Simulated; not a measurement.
# Hf2Te2Ge2, PBE: a self-consistent calculation at fixed positions

Program: an electronic-structure code (development build), plane waves with its own PAW datasets. The cell matches entry 1538440 of the Crystallography Open Database, at 1.047 times its volume per atom.

## Input

Lengths are in Å, energies in eV and positions fractional. Keys for the starting density, mixing and convergence are left out.

```yaml
crystal:
  lattice:
    - [3.929468, 0.0, 0.0]
    - [0.0, 3.929468, 0.0]
    - [0.0, 0.0, 8.630615]
  atoms:
    - { symbol: Hf, position: [0.0, 0.5, 0.241] }
    - { symbol: Hf, position: [0.5, 0.0, 0.759] }
    - { symbol: Te, position: [0.0, 0.5, 0.62] }
    - { symbol: Te, position: [0.5, 0.0, 0.38] }
    - { symbol: Ge, position: [0.0, 0.0, 0.0] }
    - { symbol: Ge, position: [0.5, 0.5, 0.0] }
kpoints:
  mp_grid: { grid: [5, 5, 2], shift: [0.0, 0.0, 0.5] }
magnetization:
  spin_polarized: false
scf:
  occupations: { method: fermi_dirac, width: 0.1273 }
  lower_state_search: "off"
hamiltonian:
  pseudopotentials: { kind: paw }
  xc: pbe
basis:
  ecutwfc: 420
```

## Result

- Free energy: -53996.5409 eV per cell, -8999.4235 eV per atom (its zero depends on the PAW datasets)
- Energy extrapolated to zero smearing: -53996.4919 eV per cell
- Valence electrons: 112
- k-points at the start of the run: 6
- Spin: not polarised

Electrons near each atom are the smooth valence density's integral over a sphere (radii in Å: Hf 1.40, Te 1.40, Ge 1.40). The spheres may overlap, only waves up to 11 Å⁻¹ are summed, and the values aren't ionic charges.

| Atom | Electrons |
|---|---|
| Hf 1 | 23.86 |
| Hf 2 | 23.86 |
| Te 3 | 14.19 |
| Te 4 | 14.19 |
| Ge 5 | 13.02 |
| Ge 6 | 13.02 |

Long-wave Fourier components of the smooth valence density, as its integral over the cell times exp(-iG·r), in electrons:

| h k l | d, Å | Re | Im |
|---|---|---|---|
| 0 0 1 | 8.631 | 7.69 | 0.00 |
| 0 0 2 | 4.315 | -17.1 | 0.00 |
| 0 1 1 | 3.576 | 0.00 | 23.6 |
| 0 1 -1 | 3.576 | 0.00 | -23.6 |
| 1 0 1 | 3.576 | 0.00 | -23.6 |
| 1 0 -1 | 3.576 | 0.00 | 23.6 |
| 0 1 2 | 2.905 | 0.00 | 22.1 |
| 0 1 -2 | 2.905 | 0.00 | -22.1 |
| 1 0 2 | 2.905 | 0.00 | -22.1 |
| 1 0 -2 | 2.905 | 0.00 | 22.1 |
| 0 0 3 | 2.877 | 24.5 | 0.00 |
| 1 1 0 | 2.779 | -31.9 | 0.00 |
| 1 -1 0 | 2.779 | -31.9 | 0.00 |
| 1 1 1 | 2.645 | 28.3 | 0.00 |

This state isn't known to be the ground state.
